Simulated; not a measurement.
# CrP, PBEsol +U: a self-consistent calculation at fixed positions

Program: an electronic-structure code (development build), plane waves with its own PAW datasets. The cell is a known structure type with other elements put in, at an estimated volume. It was generated, and needn't be a real material.

## Input

Lengths are in Å, energies in eV and positions fractional. Keys for the starting density, mixing and convergence are left out.

```yaml
crystal:
  lattice:
    - [0.0, 2.52053167, 2.52053167]
    - [2.52053167, 0.0, 2.52053167]
    - [2.52053167, 2.52053167, 0.0]
  atoms:
    - { symbol: Cr, position: [0.0, 0.0, 0.0], spin: 3.0 }
    - { symbol: P, position: [0.5, 0.5, 0.5] }
kpoints:
  mp_grid: { grid: [6, 6, 6], shift: [0.0, 0.0, 0.0] }
magnetization:
  spin_polarized: true
scf:
  occupations: { method: gaussian, width: 0.0734 }
hamiltonian:
  pseudopotentials: { kind: paw }
  xc: pbesol
  hubbard:
    projectors: all-electron-ortho-atomic
    sites: [{ species: Cr, l: d, u_eff: 5.99 }]
basis:
  ecutwfc: 420
```

## Result

- Free energy: -4086.0942 eV per cell, -2043.0471 eV per atom (its zero depends on the PAW datasets)
- Energy extrapolated to zero smearing: -4086.0927 eV per cell
- Valence electrons: 19
- k-points at the start of the run: 16
- Spin: collinear
- Total spin moment of the cell: about 3.3 μB

Electrons near each atom are the smooth valence density's integral over a sphere (radii in Å: Cr 1.40, P 1.39). The spheres may overlap, only waves up to 11 Å⁻¹ are summed, and the values aren't ionic charges. The spin moments are the program's own, from other spheres that don't overlap.

| Atom | Electrons | Spin moment, μB |
|---|---|---|
| Cr 1 | 13.29 | 3.50 |
| P 2 | 4.63 | -0.46 |

Eigenvalues of the Hubbard occupation matrices (spin up; spin down):

- Cr 1 3d: 0.75 0.75 0.98 0.98 0.98; 0.04 0.04 0.04 0.16 0.16

Long-wave Fourier components of the smooth valence density, as the integral over the cell of the density times exp(-iG·r), in electrons:

| h k l | d, Å | Re | Im |
|---|---|---|---|
| 0 0 1 | 2.910 | 7.54 | 0.00 |
| 0 1 0 | 2.910 | 7.54 | 0.00 |
| 1 0 0 | 2.910 | 7.54 | 0.00 |
| 1 1 1 | 2.910 | 7.54 | 0.00 |
| 0 1 1 | 2.521 | 9.35 | 0.00 |
| 1 0 1 | 2.521 | 9.35 | 0.00 |
| 1 1 0 | 2.521 | 9.35 | 0.00 |
| 0 1 -1 | 1.782 | 5.88 | 0.00 |
| 1 0 -1 | 1.782 | 5.88 | 0.00 |
| 1 1 2 | 1.782 | 5.88 | 0.00 |
| 1 2 1 | 1.782 | 5.88 | 0.00 |
| 1 -1 0 | 1.782 | 5.88 | 0.00 |
| 2 1 1 | 1.782 | 5.88 | 0.00 |
| 0 1 2 | 1.520 | 4.82 | 0.00 |

This state isn't known to be the ground state.
